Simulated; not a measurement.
# K4Re2O12Cu2, PBE +U: a self-consistent calculation at fixed positions

Program: an electronic-structure code (development build), plane waves with its own PAW datasets. The cell is a known structure type with other elements put in, at an estimated volume. It was generated, and needn't be a real material.

## Input

Lengths are in Å, energies in eV and positions fractional. Keys for the starting density, mixing and convergence are left out.

```yaml
crystal:
  lattice:
    - [4.03141696, 8.06283392, 4.03141696]
    - [4.03141696, 0.0, 4.03141696]
    - [-4.03141696, 0.0, 4.03141696]
  atoms:
    - { symbol: K, position: [0.25, 0.25, 0.0] }
    - { symbol: K, position: [0.75, 0.25, 0.5] }
    - { symbol: K, position: [0.25, 0.75, 0.5] }
    - { symbol: K, position: [0.75, 0.75, 0.0] }
    - { symbol: Re, position: [0.0, 0.0, 0.0], spin: 2.0 }
    - { symbol: Re, position: [0.5, 0.0, 0.5], spin: 2.0 }
    - { symbol: O, position: [0.0, 0.2425, 0.7575] }
    - { symbol: O, position: [0.5, 0.2425, 0.2575] }
    - { symbol: O, position: [0.2425, 0.7575, 0.0] }
    - { symbol: O, position: [0.7425, 0.7575, 0.5] }
    - { symbol: O, position: [0.0, 0.7575, 0.2425] }
    - { symbol: O, position: [0.5, 0.7575, 0.7425] }
    - { symbol: O, position: [0.2575, 0.2425, 0.5] }
    - { symbol: O, position: [0.7575, 0.2425, 0.0] }
    - { symbol: O, position: [0.0, 0.2425, 0.2425] }
    - { symbol: O, position: [0.5, 0.2425, 0.7425] }
    - { symbol: O, position: [0.0, 0.7575, 0.7575] }
    - { symbol: O, position: [0.5, 0.7575, 0.2575] }
    - { symbol: Cu, position: [0.0, 0.5, 0.5], spin: 1.0 }
    - { symbol: Cu, position: [0.5, 0.5, 0.0], spin: 1.0 }
kpoints:
  mp_grid: { grid: [3, 4, 3], shift: [0.0, 0.0, 0.0] }
magnetization:
  spin_polarized: true
scf:
  occupations: { method: fermi_dirac, width: 0.1363 }
hamiltonian:
  pseudopotentials: { kind: paw }
  xc: pbe
  hubbard:
    projectors: all-electron-ortho-atomic
    sites:
      - { species: Cu, l: d, u_eff: 2.1 }
      - { species: Re, l: d, u_eff: 1.27 }
      - { species: O, l: p, u_eff: 2.93 }
basis:
  ecutwfc: 420
```

## Result

- Free energy: -47923.1934 eV per cell, -2396.1597 eV per atom (its zero depends on the PAW datasets)
- Energy extrapolated to zero smearing: -47922.9694 eV per cell
- Valence electrons: 176
- k-points at the start of the run: 14
- Spin: collinear
- Total spin moment of the cell: about 3.9 μB

Electrons near each atom are the smooth valence density's integral over a sphere (radii in Å: K 1.40, Re 1.40, O 0.95, Cu 1.40). The spheres may overlap, only waves up to 11 Å⁻¹ are summed, and the values aren't ionic charges. The spin moments are the program's own, from other spheres that don't overlap.

| Atom | Electrons | Spin moment, μB |
|---|---|---|
| K 1 | 7.86 | 0.00 |
| K 2 | 7.86 | 0.00 |
| K 3 | 7.86 | 0.00 |
| K 4 | 7.86 | 0.00 |
| Re 5 | 14.07 | -0.08 |
| Re 6 | 14.07 | -0.08 |
| O 7 | 5.65 | 0.19 |
| O 8 | 5.65 | 0.19 |
| O 9 | 5.65 | 0.19 |
| O 10 | 5.65 | 0.19 |
| O 11 | 5.65 | 0.19 |
| O 12 | 5.65 | 0.19 |
| O 13 | 5.65 | 0.19 |
| O 14 | 5.65 | 0.19 |
| O 15 | 5.65 | 0.19 |
| O 16 | 5.65 | 0.19 |
| O 17 | 5.65 | 0.19 |
| O 18 | 5.65 | 0.19 |
| Cu 19 | 18.48 | 0.86 |
| Cu 20 | 18.48 | 0.86 |

Long-wave Fourier components of the smooth valence density, as its integral over the cell times exp(-iG·r), in electrons:

| h k l | d, Å | Re | Im |
|---|---|---|---|
| 0 1 0 | 4.655 | -8.09 | 0.00 |
| 1 0 1 | 4.655 | -8.08 | 0.00 |
| 1 0 -1 | 4.655 | -8.08 | 0.00 |
| 2 1 0 | 4.655 | -8.09 | 0.00 |
| 1 1 1 | 4.031 | 47.4 | 0.00 |
| 1 1 -1 | 4.031 | 47.4 | 0.00 |
| 2 0 0 | 4.031 | 47.4 | 0.00 |
| 0 0 2 | 2.851 | 44.9 | 0.00 |
| 1 -1 1 | 2.851 | 44.9 | 0.00 |
| 1 -1 -1 | 2.851 | 44.9 | 0.00 |
| 2 2 0 | 2.851 | 44.9 | 0.00 |
| 3 1 1 | 2.851 | 44.9 | 0.00 |
| 3 1 -1 | 2.851 | 44.9 | 0.00 |
| 0 1 2 | 2.431 | -14.3 | 0.00 |

This state isn't known to be the ground state.
